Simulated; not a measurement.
# Li3Pd3Tl3, a composed functional: a self-consistent calculation at fixed positions

Program: an electronic-structure code (development build), plane waves with its own PAW datasets. The cell is a known structure type with other elements put in, at an estimated volume. It was generated, and needn't be a real material.

## Input

Lengths are in Å, energies in eV and positions fractional. Keys for the starting density, mixing and convergence are left out.

```yaml
crystal:
  lattice:
    - [3.549409, 6.147753, 0.0]
    - [-3.549409, 6.147753, 0.0]
    - [0.0, 0.0, 3.453701]
  atoms:
    - { symbol: Li, position: [0.585, 0.415, 0.5] }
    - { symbol: Li, position: [0.415, 0.0, 0.5] }
    - { symbol: Li, position: [0.0, 0.585, 0.5] }
    - { symbol: Pd, position: [0.0, 0.0, 0.5] }
    - { symbol: Tl, position: [0.245, 0.755, 0.0] }
    - { symbol: Tl, position: [0.755, 0.0, 0.0] }
    - { symbol: Tl, position: [0.0, 0.245, 0.0] }
    - { symbol: Pd, position: [0.3333, 0.3334, 0.0] }
    - { symbol: Pd, position: [0.6667, 0.6666, 0.0] }
kpoints:
  mp_grid: { grid: [3, 3, 5], shift: [0.0, 0.0, 0.0] }
magnetization:
  spin_polarized: false
scf:
  occupations: { method: fermi_dirac }
  lower_state_search: "off"
hamiltonian:
  pseudopotentials: { kind: paw }
  xc: { exchange: { rpbe: 0.17, slater: 0.83 }, correlation: lda }
basis:
  ecutwfc: 420
```

## Result

- Free energy: -54885.5798 eV per cell, -6098.3978 eV per atom (its zero depends on the PAW datasets)
- Energy extrapolated to zero smearing: -54885.5037 eV per cell
- Valence electrons: 102
- k-points at the start of the run: 12
- Spin: not polarised

Electrons near each atom are the smooth valence density's integral over a sphere (radii in Å: Li 1.40, Pd 1.40, Tl 1.40). The spheres may overlap, only waves up to 11 Å⁻¹ are summed, and the values aren't ionic charges.

| Atom | Electrons |
|---|---|
| Li 1 | 2.78 |
| Li 2 | 2.78 |
| Li 3 | 2.78 |
| Pd 4 | 18.15 |
| Tl 5 | 11.68 |
| Tl 6 | 11.68 |
| Tl 7 | 11.68 |
| Pd 8 | 17.30 |
| Pd 9 | 17.30 |

Long-wave Fourier components of the smooth valence density, as its integral over the cell times exp(-iG·r), in electrons:

| h k l | d, Å | Re | Im |
|---|---|---|---|
| 0 1 0 | 6.148 | 9.70 | 0.00 |
| 1 0 0 | 6.148 | 9.71 | 0.00 |
| 1 1 0 | 6.148 | 9.71 | 0.00 |
| 1 2 0 | 3.549 | 29.3 | 11.9 |
| 1 -1 0 | 3.549 | 29.3 | 11.9 |
| 2 1 0 | 3.549 | 29.3 | -11.9 |
| 0 0 1 | 3.454 | 30.6 | 0.00 |
| 0 2 0 | 3.074 | -3.32 | 0.00 |
| 2 0 0 | 3.074 | -3.35 | 0.00 |
| 2 2 0 | 3.074 | -3.35 | 0.00 |
| 0 1 1 | 3.011 | -14.7 | 0.00 |
| 0 1 -1 | 3.011 | -14.7 | 0.00 |
| 1 0 1 | 3.011 | -14.7 | 0.00 |
| 1 0 -1 | 3.011 | -14.7 | 0.00 |

This state isn't known to be the ground state.
